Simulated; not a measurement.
# K2NaAlF6, PBE: a self-consistent calculation at fixed positions

Program: an electronic-structure code (development build), plane waves with its own PAW datasets. The cell is strained, with displaced atoms. It was generated, and needn't be a real material.

## Input

Lengths are in Å, energies in eV and positions fractional. Keys for the starting density, mixing and convergence are left out.

```yaml
crystal:
  lattice:
    - [0.008488, 4.037114, 4.102412]
    - [3.842005, 0.069004, 4.041895]
    - [3.975466, 4.110058, -0.064457]
  atoms:
    - { symbol: K, position: [0.229111, 0.254409, 0.265177] }
    - { symbol: K, position: [0.752321, 0.730157, 0.743917] }
    - { symbol: Na, position: [0.501247, 0.500086, 0.48044] }
    - { symbol: Al, position: [0.001434, 0.985512, 0.996053] }
    - { symbol: F, position: [0.790031, 0.190922, 0.232062] }
    - { symbol: F, position: [0.228226, 0.773436, 0.229085] }
    - { symbol: F, position: [0.223358, 0.805394, 0.750196] }
    - { symbol: F, position: [0.781426, 0.241582, 0.770534] }
    - { symbol: F, position: [0.207131, 0.241002, 0.780502] }
    - { symbol: F, position: [0.796888, 0.753357, 0.235837] }
kpoints:
  mp_grid: { grid: [4, 4, 4], shift: [0.5, 0.5, 0.5] }
magnetization:
  spin_polarized: false
scf:
  occupations: { method: fermi_dirac }
  lower_state_search: "off"
hamiltonian:
  pseudopotentials: { kind: paw }
  xc: pbe
basis:
  ecutwfc: 420
```

## Result

- Free energy: -9964.1008 eV per cell, -996.4101 eV per atom (its zero depends on the PAW datasets)
- Energy extrapolated to zero smearing: -9964.1008 eV per cell
- Valence electrons: 72
- k-points at the start of the run: 32
- Spin: not polarised

Electrons near each atom are the smooth valence density's integral over a sphere (radii in Å: K 1.40, Na 1.40, Al 1.40, F 0.96). The spheres may overlap, only waves up to 11 Å⁻¹ are summed, and the values aren't ionic charges.

| Atom | Electrons |
|---|---|
| K 1 | 7.86 |
| K 2 | 7.86 |
| Na 3 | 8.58 |
| Al 4 | 5.17 |
| F 5 | 6.81 |
| F 6 | 6.77 |
| F 7 | 6.81 |
| F 8 | 6.78 |
| F 9 | 6.76 |
| F 10 | 6.78 |

Long-wave Fourier components of the smooth valence density, as the integral over the cell of the density times exp(-iG·r), in electrons:

| h k l | d, Å | Re | Im |
|---|---|---|---|
| 0 0 1 | 4.740 | -3.00 | -0.93 |
| 1 1 1 | 4.639 | 2.09 | -0.96 |
| 1 0 0 | 4.623 | 3.01 | -0.13 |
| 0 1 0 | 4.530 | -1.12 | 0.01 |
| 1 1 0 | 4.103 | 8.76 | -2.74 |
| 1 0 1 | 4.037 | 8.47 | 0.22 |
| 0 1 1 | 3.901 | 9.32 | -0.99 |
| 0 1 -1 | 2.878 | 5.71 | -0.73 |
| 2 1 1 | 2.877 | 7.60 | 3.54 |
| 1 0 -1 | 2.872 | 6.96 | 0.27 |
| 1 1 2 | 2.857 | 6.39 | 0.94 |
| 1 2 1 | 2.784 | 7.14 | 0.64 |
| 1 -1 0 | 2.757 | 7.12 | 0.02 |
| 1 1 -1 | 2.490 | -10.1 | 0.66 |

This state isn't known to be the ground state.
